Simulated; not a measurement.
# Ca4OSb2, a composed functional: a self-consistent calculation at fixed positions

Program: an electronic-structure code (development build), plane waves with its own PAW datasets. The cell matches entry 7221475 of the Crystallography Open Database, at 0.989 times its volume per atom.

## Input

Lengths are in Å, energies in eV and positions fractional. Keys for the starting density, mixing and convergence are left out.

```yaml
crystal:
  lattice:
    - [0.0, 4.660377, 0.0]
    - [4.660377, 0.0, 0.0]
    - [2.330189, 2.330189, -8.141959]
  atoms:
    - { symbol: Ca, position: [0.5, 0.0, 0.0] }
    - { symbol: Ca, position: [0.0, 0.5, 0.0] }
    - { symbol: Ca, position: [0.3332, 0.3332, 0.3336] }
    - { symbol: Ca, position: [0.6668, 0.6668, 0.6664] }
    - { symbol: O, position: [0.5, 0.5, 0.0] }
    - { symbol: Sb, position: [0.1387, 0.1387, 0.7226] }
    - { symbol: Sb, position: [0.8613, 0.8613, 0.2774] }
kpoints:
  mp_grid: { grid: [4, 4, 3], shift: [0.0, 0.0, 0.5] }
magnetization:
  spin_polarized: false
scf:
  occupations: { method: fermi_dirac, width: 0.0382 }
  lower_state_search: "off"
hamiltonian:
  pseudopotentials: { kind: paw }
  xc: { exchange: r2scan, correlation: pbe }
basis:
  ecutwfc: 500
```

## Result

- Free energy: -20863.6682 eV per cell, -2980.5240 eV per atom (its zero depends on the PAW datasets)
- Energy extrapolated to zero smearing: -20863.6682 eV per cell
- Valence electrons: 76
- k-points at the start of the run: 17
- Spin: not polarised

Electrons near each atom are the smooth valence density's integral over a sphere (radii in Å: Ca 1.40, O 0.95, Sb 1.40). The spheres may overlap, only waves up to 11 Å⁻¹ are summed, and the values aren't ionic charges.

| Atom | Electrons |
|---|---|
| Ca 1 | 8.55 |
| Ca 2 | 8.55 |
| Ca 3 | 8.33 |
| Ca 4 | 8.33 |
| O 5 | 5.70 |
| Sb 6 | 13.29 |
| Sb 7 | 13.29 |

Long-wave Fourier components of the smooth valence density, as its integral over the cell times exp(-iG·r), in electrons:

| h k l | d, Å | Re | Im |
|---|---|---|---|
| 0 0 1 | 8.142 | 10.1 | 0.00 |
| 0 1 0 | 4.481 | 2.42 | 0.00 |
| 0 1 1 | 4.481 | 2.42 | 0.00 |
| 1 0 0 | 4.481 | 2.42 | 0.00 |
| 1 0 1 | 4.481 | 2.42 | 0.00 |
| 0 0 2 | 4.071 | -8.65 | 0.00 |
| 0 1 -1 | 3.536 | -10.1 | 0.00 |
| 1 0 -1 | 3.536 | -10.1 | 0.00 |
| 0 1 2 | 3.536 | -10.1 | 0.00 |
| 1 0 2 | 3.536 | -10.1 | 0.00 |
| 1 1 1 | 3.295 | 24.0 | 0.00 |
| 1 -1 0 | 3.295 | 24.0 | 0.00 |
| 1 1 0 | 3.055 | -15.5 | 0.00 |
| 1 1 2 | 3.055 | -15.5 | 0.00 |

This state isn't known to be the ground state.
